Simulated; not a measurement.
# SbS4Cu3, PBE: a self-consistent calculation at fixed positions

Program: an electronic-structure code (development build), plane waves with its own PAW datasets. The cell is strained, with displaced atoms. It was generated, and needn't be a real material.

## Input

Lengths are in Å, energies in eV and positions fractional. Keys for the starting density, mixing and convergence are left out.

```yaml
crystal:
  lattice:
    - [-0.095266, 5.559887, 0.151091]
    - [5.400428, -0.095266, 0.052897]
    - [2.599684, 2.58122, -5.352321]
  atoms:
    - { symbol: Sb, position: [0.020903, 0.023819, 0.009362] }
    - { symbol: S, position: [0.353437, 0.3358, 0.73946] }
    - { symbol: S, position: [0.683445, 0.16263, 0.170447] }
    - { symbol: S, position: [0.873357, 0.839834, 0.759669] }
    - { symbol: S, position: [0.1369, 0.635678, 0.235134] }
    - { symbol: Cu, position: [0.774176, 0.281623, 0.490637] }
    - { symbol: Cu, position: [0.356597, 0.779112, 0.430304] }
    - { symbol: Cu, position: [0.513254, 0.481751, 0.989042] }
kpoints:
  mp_grid: { grid: [4, 4, 4], shift: [0.5, 0.0, 0.5] }
magnetization:
  spin_polarized: false
scf:
  occupations: { method: fermi_dirac }
  lower_state_search: "off"
hamiltonian:
  pseudopotentials: { kind: paw }
  xc: pbe
basis:
  ecutwfc: 420
```

## Result

- Free energy: -29967.0718 eV per cell, -3745.8840 eV per atom (its zero depends on the PAW datasets)
- Energy extrapolated to zero smearing: -29967.0692 eV per cell
- Valence electrons: 96
- k-points at the start of the run: 32
- Spin: not polarised

Electrons near each atom are the smooth valence density's integral over a sphere (radii in Å: Sb 1.40, S 1.32, Cu 1.40). The spheres may overlap, only waves up to 11 Å⁻¹ are summed, and the values aren't ionic charges.

| Atom | Electrons |
|---|---|
| Sb 1 | 13.71 |
| S 2 | 5.65 |
| S 3 | 5.77 |
| S 4 | 5.29 |
| S 5 | 5.46 |
| Cu 6 | 18.37 |
| Cu 7 | 18.42 |
| Cu 8 | 18.65 |

Long-wave Fourier components of the smooth valence density, as its integral over the cell times exp(-iG·r), in electrons:

| h k l | d, Å | Re | Im |
|---|---|---|---|
| 0 0 1 | 5.447 | -0.80 | -7.21 |
| 1 0 0 | 5.061 | -11.6 | 3.75 |
| 0 1 0 | 4.877 | -5.96 | -4.06 |
| 1 0 1 | 4.839 | -2.84 | -1.12 |
| 0 1 1 | 4.796 | 2.55 | -5.10 |
| 1 -1 0 | 3.940 | -4.13 | 3.14 |
| 1 1 1 | 3.803 | -3.97 | 6.41 |
| 1 -1 -1 | 3.230 | 44.8 | -26.6 |
| 1 1 0 | 3.198 | 47.9 | -7.69 |
| 1 -1 1 | 3.157 | 53.2 | 9.70 |
| 1 0 -1 | 3.119 | 3.85 | -4.42 |
| 1 1 2 | 3.044 | 54.3 | -14.2 |
| 0 1 -1 | 3.043 | -10.1 | -0.42 |
| 0 1 2 | 2.984 | -17.3 | -10.5 |

This state isn't known to be the ground state.
